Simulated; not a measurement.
# Nd4Pd2O8, a composed functional +U: a self-consistent calculation at fixed positions

Program: an electronic-structure code (development build), plane waves with its own PAW datasets. The cell is a known structure type with other elements put in, then strained and with its atoms displaced. It was generated, and needn't be a real material.

## Input

Lengths are in Å, energies in eV and positions fractional. Keys for the starting density, mixing and convergence are left out.

```yaml
crystal:
  lattice:
    - [-5.435043, 0.032563, -0.049097]
    - [0.03361, -5.629412, -0.081775]
    - [2.773031, 0.073293, 6.068226]
  atoms:
    - { symbol: Nd, position: [0.35053, 0.995247, 0.725665] }
    - { symbol: Nd, position: [0.875391, 0.476823, 0.724417] }
    - { symbol: Nd, position: [0.640477, 0.997779, 0.230606] }
    - { symbol: Nd, position: [0.135128, 0.48433, 0.248918] }
    - { symbol: Pd, position: [0.032849, 0.034302, 0.997871] }
    - { symbol: Pd, position: [0.519477, 0.492951, 0.004451] }
    - { symbol: O, position: [0.732827, 0.705264, 0.953224] }
    - { symbol: O, position: [0.796522, 0.221518, 0.027469] }
    - { symbol: O, position: [0.279476, 0.222998, 0.044365] }
    - { symbol: O, position: [0.261459, 0.752881, 0.98399] }
    - { symbol: O, position: [0.17095, 0.919016, 0.328523] }
    - { symbol: O, position: [0.678735, 0.604334, 0.347895] }
    - { symbol: O, position: [0.836654, 0.063253, 0.63832] }
    - { symbol: O, position: [0.327686, 0.419685, 0.609693] }
kpoints:
  mp_grid: { grid: [4, 3, 3], shift: [0.5, 0.0, 0.0] }
magnetization:
  spin_polarized: false
scf:
  occupations: { method: fermi_dirac }
hamiltonian:
  pseudopotentials: { kind: paw }
  xc: { exchange: rpw86, correlation: none }
  hubbard:
    projectors: all-electron-ortho-atomic
    sites:
      - { species: Nd, l: f, u_eff: 7.21 }
      - { species: Pd, l: d, u_eff: 1.2 }
basis:
  ecutwfc: 420
```

## Result

- Free energy: -47607.2114 eV per cell, -3400.5151 eV per atom (its zero depends on the PAW datasets)
- Energy extrapolated to zero smearing: -47607.0231 eV per cell
- Valence electrons: 140
- k-points at the start of the run: 18
- Spin: not polarised

Electrons near each atom are the smooth valence density's integral over a sphere (radii in Å: Nd 1.40, Pd 1.40, O 0.95). The spheres may overlap, only waves up to 11 Å⁻¹ are summed, and the values aren't ionic charges.

| Atom | Electrons |
|---|---|
| Nd 1 | 11.60 |
| Nd 2 | 11.61 |
| Nd 3 | 11.71 |
| Nd 4 | 11.69 |
| Pd 5 | 19.11 |
| Pd 6 | 18.08 |
| O 7 | 5.86 |
| O 8 | 5.99 |
| O 9 | 6.17 |
| O 10 | 5.82 |
| O 11 | 5.65 |
| O 12 | 5.66 |
| O 13 | 5.65 |
| O 14 | 5.65 |

Eigenvalues of the Hubbard occupation matrices (for one spin):

- Nd 1 4f: 0.00 0.01 0.01 0.01 0.01 0.73 1.00
- Nd 2 4f: 0.01 0.01 0.01 0.01 0.01 0.69 0.99
- Nd 3 4f: 0.01 0.01 0.01 0.01 0.02 0.63 1.00
- Nd 4 4f: 0.01 0.01 0.01 0.01 0.01 0.63 1.00
- Pd 5 4d: 0.58 0.72 0.97 0.98 0.98
- Pd 6 4d: 0.59 0.81 0.97 0.98 0.98

Long-wave Fourier components of the smooth valence density, as its integral over the cell times exp(-iG·r), in electrons:

| h k l | d, Å | Re | Im |
|---|---|---|---|
| 0 0 1 | 6.041 | 37.6 | -2.40 |
| 0 1 0 | 5.627 | 0.96 | -4.86 |
| 1 0 -1 | 4.990 | -0.29 | -1.77 |
| 1 0 0 | 4.922 | 1.25 | -2.24 |
| 0 1 -1 | 4.179 | -2.33 | -3.23 |
| 0 1 1 | 4.058 | 5.92 | -3.13 |
| 1 -1 0 | 3.748 | 14.2 | -0.03 |
| 1 1 -1 | 3.735 | 8.97 | -9.40 |
| 1 -1 -1 | 3.732 | 8.34 | 0.65 |
| 1 1 0 | 3.663 | 11.9 | -10.3 |
| 1 0 -2 | 3.265 | -1.02 | -2.32 |
| 1 0 1 | 3.207 | -2.04 | 0.71 |
| 0 0 2 | 3.021 | 9.82 | -7.50 |
| 1 1 -2 | 2.844 | 23.1 | -4.74 |

A later search on this cell and these settings reached a state 2.5 meV per atom lower, so the state above isn't the ground state.
